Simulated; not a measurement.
# F6CrCs2, r2SCAN: a self-consistent calculation at fixed positions

Program: an electronic-structure code (development build), plane waves with its own PAW datasets. The cell is a slab in vacuum. It was generated, and needn't be a real material.

## Input

Lengths are in Å, energies in eV and positions fractional. Keys for the starting density, mixing and convergence are left out.

```yaml
crystal:
  lattice:
    - [6.443864, 0.0, 0.0]
    - [0.143517, -9.025845, 0.0]
    - [0.0, 0.0, 18.97578704]
  atoms:
    - { symbol: F, position: [0.099076, 0.901529, 0.4497193], spin: 0.0 }
    - { symbol: F, position: [0.418297, 0.592895, 0.55124326], spin: 0.0 }
    - { symbol: F, position: [0.221565, 0.397264, 0.48849599], spin: 0.0 }
    - { symbol: F, position: [0.408516, 0.212076, 0.55101492], spin: 0.0 }
    - { symbol: F, position: [0.589696, 0.399282, 0.48687364], spin: 0.0 }
    - { symbol: F, position: [0.718374, 0.898729, 0.44793926], spin: 0.0 }
    - { symbol: Cr, position: [0.409512, 0.393081, 0.55151575], spin: 3.0 }
    - { symbol: Cs, position: [0.910842, 0.647201, 0.54988647], spin: 0.0 }
    - { symbol: Cs, position: [0.910624, 0.148372, 0.55206074], spin: 0.0 }
kpoints:
  mp_grid: { grid: [3, 2, 1], shift: [0.5, 0.5, 0.0] }
magnetization:
  spin_polarized: true
scf:
  occupations: { method: cold, width: 0.0157 }
hamiltonian:
  pseudopotentials: { kind: paw }
  xc: r2scan
efield:
  axis: 3
  dipole_correction: true
basis:
  ecutwfc: 500
```

## Result

- Free energy: -19613.8338 eV per cell, -2179.3149 eV per atom (its zero depends on the PAW datasets)
- Energy extrapolated to zero smearing: -19613.8338 eV per cell
- Valence electrons: 74
- k-points at the start of the run: 3
- Spin: collinear
- Total spin moment of the cell: about 2.0 μB

Electrons near each atom are the smooth valence density's integral over a sphere (radii in Å: F 0.96, Cr 1.40, Cs 1.40). The spheres may overlap, only waves up to 11 Å⁻¹ are summed, and the values aren't ionic charges. The spin moments are the program's own, from other spheres that don't overlap.

| Atom | Electrons | Spin moment, μB |
|---|---|---|
| F 1 | 6.48 | -0.50 |
| F 2 | 6.76 | 0.06 |
| F 3 | 6.78 | 0.03 |
| F 4 | 6.87 | 0.07 |
| F 5 | 6.78 | 0.03 |
| F 6 | 6.47 | -0.52 |
| Cr 7 | 16.08 | 1.97 |
| Cs 8 | 6.66 | 0.00 |
| Cs 9 | 6.66 | 0.00 |

Long-wave Fourier components of the smooth valence density, as its integral over the cell times exp(-iG·r), in electrons:

| h k l | d, Å | Re | Im |
|---|---|---|---|
| 0 0 1 | 18.976 | -70.0 | 8.29 |
| 0 0 2 | 9.488 | 59.0 | -14.7 |
| 0 1 0 | 9.026 | -14.1 | -10.9 |
| 0 1 1 | 8.151 | 19.3 | 3.46 |
| 0 1 -1 | 8.151 | 8.38 | 17.8 |
| 0 1 2 | 6.540 | -23.0 | 3.32 |
| 0 1 -2 | 6.540 | -3.01 | -23.1 |
| 1 0 0 | 6.443 | -11.2 | -7.00 |
| 0 0 3 | 6.325 | -43.2 | 18.0 |
| 1 0 1 | 6.101 | 13.7 | 2.48 |
| 1 0 -1 | 6.101 | 8.02 | 11.2 |
| 1 0 2 | 5.330 | -15.4 | 1.96 |
| 1 0 -2 | 5.330 | -4.51 | -14.8 |
| 1 1 0 | 5.284 | 9.10 | 24.4 |

This state isn't known to be the ground state.
